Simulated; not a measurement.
# Y2GdGe2, r2SCAN: a self-consistent calculation at fixed positions

Program: an electronic-structure code (development build), plane waves with its own PAW datasets. The cell is a known structure type with other elements put in, then strained and with its atoms displaced. It was generated, and needn't be a real material.

## Input

Lengths are in Å, energies in eV and positions fractional. Keys for the starting density, mixing and convergence are left out.

```yaml
crystal:
  lattice:
    - [-0.028285, 4.591606, -0.115153]
    - [4.616791, -0.028285, -0.052456]
    - [2.355638, 2.416415, -5.424054]
  atoms:
    - { symbol: "Y", position: [0.73224, 0.224323, 0.502625] }
    - { symbol: "Y", position: [0.281938, 0.739483, 0.477711] }
    - { symbol: Gd, position: [0.008434, 0.999632, 0.007052] }
    - { symbol: Ge, position: [0.364238, 0.341558, 0.267023] }
    - { symbol: Ge, position: [0.603742, 0.640569, 0.742892] }
kpoints:
  mp_grid: { grid: [4, 4, 4], shift: [0.5, 0.0, 0.5] }
magnetization:
  spin_polarized: false
scf:
  occupations: { method: fermi_dirac }
  lower_state_search: standard
hamiltonian:
  pseudopotentials: { kind: paw }
  xc: r2scan
basis:
  ecutwfc: 500
```

## Result

- Free energy: -25663.8890 eV per cell, -5132.7778 eV per atom (its zero depends on the PAW datasets)
- Energy extrapolated to zero smearing: -25663.8074 eV per cell
- Valence electrons: 68
- k-points at the start of the run: 32
- Spin: not polarised

Electrons near each atom are the smooth valence density's integral over a sphere (radii in Å: Y 1.40, Gd 1.40, Ge 1.40). The spheres may overlap, only waves up to 11 Å⁻¹ are summed, and the values aren't ionic charges.

| Atom | Electrons |
|---|---|
| Y 1 | 9.33 |
| Y 2 | 9.31 |
| Gd 3 | 15.80 |
| Ge 4 | 13.41 |
| Ge 5 | 13.31 |

Long-wave Fourier components of the smooth valence density, as its integral over the cell times exp(-iG·r), in electrons:

| h k l | d, Å | Re | Im |
|---|---|---|---|
| 0 0 1 | 5.334 | -4.01 | -1.63 |
| 1 0 1 | 4.293 | 0.04 | -2.30 |
| 0 1 1 | 4.273 | -3.83 | -0.92 |
| 0 1 0 | 4.201 | 0.44 | -0.65 |
| 1 0 0 | 4.139 | -5.71 | -2.28 |
| 1 -1 0 | 3.275 | 20.1 | 2.08 |
| 1 1 1 | 3.232 | 20.1 | -0.02 |
| 1 0 2 | 2.882 | 25.9 | -0.79 |
| 0 1 2 | 2.849 | 22.4 | -1.22 |
| 1 1 2 | 2.830 | 18.9 | 0.38 |
| 1 -1 1 | 2.816 | 14.7 | -2.04 |
| 0 1 -1 | 2.786 | 24.5 | 1.74 |
| 1 -1 -1 | 2.767 | 21.0 | -2.00 |
| 1 0 -1 | 2.744 | 25.5 | 1.51 |

This state isn't known to be the ground state.
